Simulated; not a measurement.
# K8Cl8O16, a composed functional: a self-consistent calculation at fixed positions

Program: an electronic-structure code (development build), plane waves with its own PAW datasets. The cell is disordered. It was generated, and needn't be a real material.

## Input

Lengths are in Å, energies in eV and positions fractional. Keys for the starting density, mixing and convergence are left out.

```yaml
crystal:
  lattice:
    - [8.768641, -1.105078, 0.023019]
    - [1.197589, 8.974565, -1.193447]
    - [-1.251671, 0.400385, 7.900851]
  atoms:
    - { symbol: K, position: [0.658922, 0.140911, 0.8473] }
    - { symbol: K, position: [0.287765, 0.624521, 0.823959] }
    - { symbol: K, position: [0.860604, 0.665544, 0.233828] }
    - { symbol: K, position: [0.608517, 0.782461, 0.562946] }
    - { symbol: K, position: [0.270319, 0.549592, 0.347467] }
    - { symbol: K, position: [0.316136, 0.018216, 0.019204] }
    - { symbol: K, position: [0.640226, 0.341628, 0.336307] }
    - { symbol: K, position: [0.8753, 0.499215, 0.769551] }
    - { symbol: Cl, position: [0.237916, 0.929488, 0.55289] }
    - { symbol: Cl, position: [0.008817, 0.813581, 0.900751] }
    - { symbol: Cl, position: [0.87451, 0.183958, 0.586917] }
    - { symbol: Cl, position: [0.021583, 0.767869, 0.599503] }
    - { symbol: Cl, position: [0.20489, 0.293793, 0.808227] }
    - { symbol: Cl, position: [0.009426, 0.180181, 0.9333] }
    - { symbol: Cl, position: [0.131178, 0.240527, 0.22458] }
    - { symbol: Cl, position: [0.955476, 0.968812, 0.427203] }
    - { symbol: O, position: [0.475544, 0.692315, 0.170673] }
    - { symbol: O, position: [0.166183, 0.781436, 0.138566] }
    - { symbol: O, position: [0.926453, 0.190757, 0.329922] }
    - { symbol: O, position: [0.916803, 0.35733, 0.149888] }
    - { symbol: O, position: [0.364046, 0.839154, 0.296157] }
    - { symbol: O, position: [0.398757, 0.385196, 0.621251] }
    - { symbol: O, position: [0.771965, 0.957722, 0.161406] }
    - { symbol: O, position: [0.697461, 0.429991, 0.019964] }
    - { symbol: O, position: [0.464876, 0.192833, 0.539372] }
    - { symbol: O, position: [0.87087, 0.965866, 0.680637] }
    - { symbol: O, position: [0.347428, 0.047606, 0.380551] }
    - { symbol: O, position: [0.60003, 0.616152, 0.976754] }
    - { symbol: O, position: [0.569635, 0.049325, 0.40161] }
    - { symbol: O, position: [0.13426, 0.011981, 0.281759] }
    - { symbol: O, position: [0.762675, 0.806659, 0.907156] }
    - { symbol: O, position: [0.085521, 0.018083, 0.726242] }
kpoints:
  mp_grid: { grid: [2, 2, 3], shift: [0.0, 0.0, 0.5] }
magnetization:
  spin_polarized: false
scf:
  occupations: { method: fermi_dirac }
  lower_state_search: "off"
hamiltonian:
  pseudopotentials: { kind: paw }
  xc:
    exchange: { pbe: { weight: 1.0, kappa: 0.763, mu: 0.1407 } }
    correlation: lda
basis:
  ecutwfc: 420
```

## Result

- Free energy: -29990.6135 eV per cell, -937.2067 eV per atom (its zero depends on the PAW datasets)
- Energy extrapolated to zero smearing: -29990.1822 eV per cell
- Valence electrons: 224
- k-points at the start of the run: 8
- Spin: not polarised

Electrons near each atom are the smooth valence density's integral over a sphere (radii in Å: K 1.40, Cl 1.28, O 0.95). The spheres may overlap, only waves up to 11 Å⁻¹ are summed, and the values aren't ionic charges.

| Atom | Electrons |
|---|---|
| K 1 | 7.82 |
| K 2 | 7.83 |
| K 3 | 7.84 |
| K 4 | 7.82 |
| K 5 | 7.83 |
| K 6 | 7.84 |
| K 7 | 7.82 |
| K 8 | 7.82 |
| Cl 9 | 6.11 |
| Cl 10 | 6.06 |
| Cl 11 | 6.15 |
| Cl 12 | 6.28 |
| Cl 13 | 6.08 |
| Cl 14 | 6.10 |
| Cl 15 | 6.09 |
| Cl 16 | 6.06 |
| O 17 | 5.26 |
| O 18 | 5.28 |
| O 19 | 5.28 |
| O 20 | 5.28 |
| O 21 | 5.26 |
| O 22 | 5.29 |
| O 23 | 5.20 |
| O 24 | 5.29 |
| O 25 | 5.23 |
| O 26 | 5.34 |
| O 27 | 5.22 |
| O 28 | 5.21 |
| O 29 | 5.26 |
| O 30 | 5.29 |
| O 31 | 5.25 |
| O 32 | 5.32 |

Long-wave Fourier components of the smooth valence density, as its integral over the cell times exp(-iG·r), in electrons:

| h k l | d, Å | Re | Im |
|---|---|---|---|
| 0 1 0 | 9.086 | 28.7 | 2.98 |
| 1 0 0 | 8.726 | 17.5 | -0.11 |
| 0 0 1 | 7.868 | -4.17 | -8.43 |
| 1 0 -1 | 6.368 | 13.9 | 0.97 |
| 1 -1 0 | 6.323 | 8.99 | -5.77 |
| 0 1 -1 | 6.268 | -19.9 | 11.3 |
| 1 1 0 | 6.265 | 19.7 | -11.5 |
| 0 1 1 | 5.673 | -16.3 | 5.64 |
| 1 0 1 | 5.430 | 2.41 | 16.1 |
| 1 1 -1 | 5.408 | 17.7 | -15.9 |
| 1 -1 -1 | 5.041 | 2.61 | -11.8 |
| 1 -1 1 | 4.823 | 1.52 | 14.5 |
| 0 2 0 | 4.543 | -3.35 | -4.34 |
| 1 1 1 | 4.514 | -24.4 | -19.4 |

This state isn't known to be the ground state.
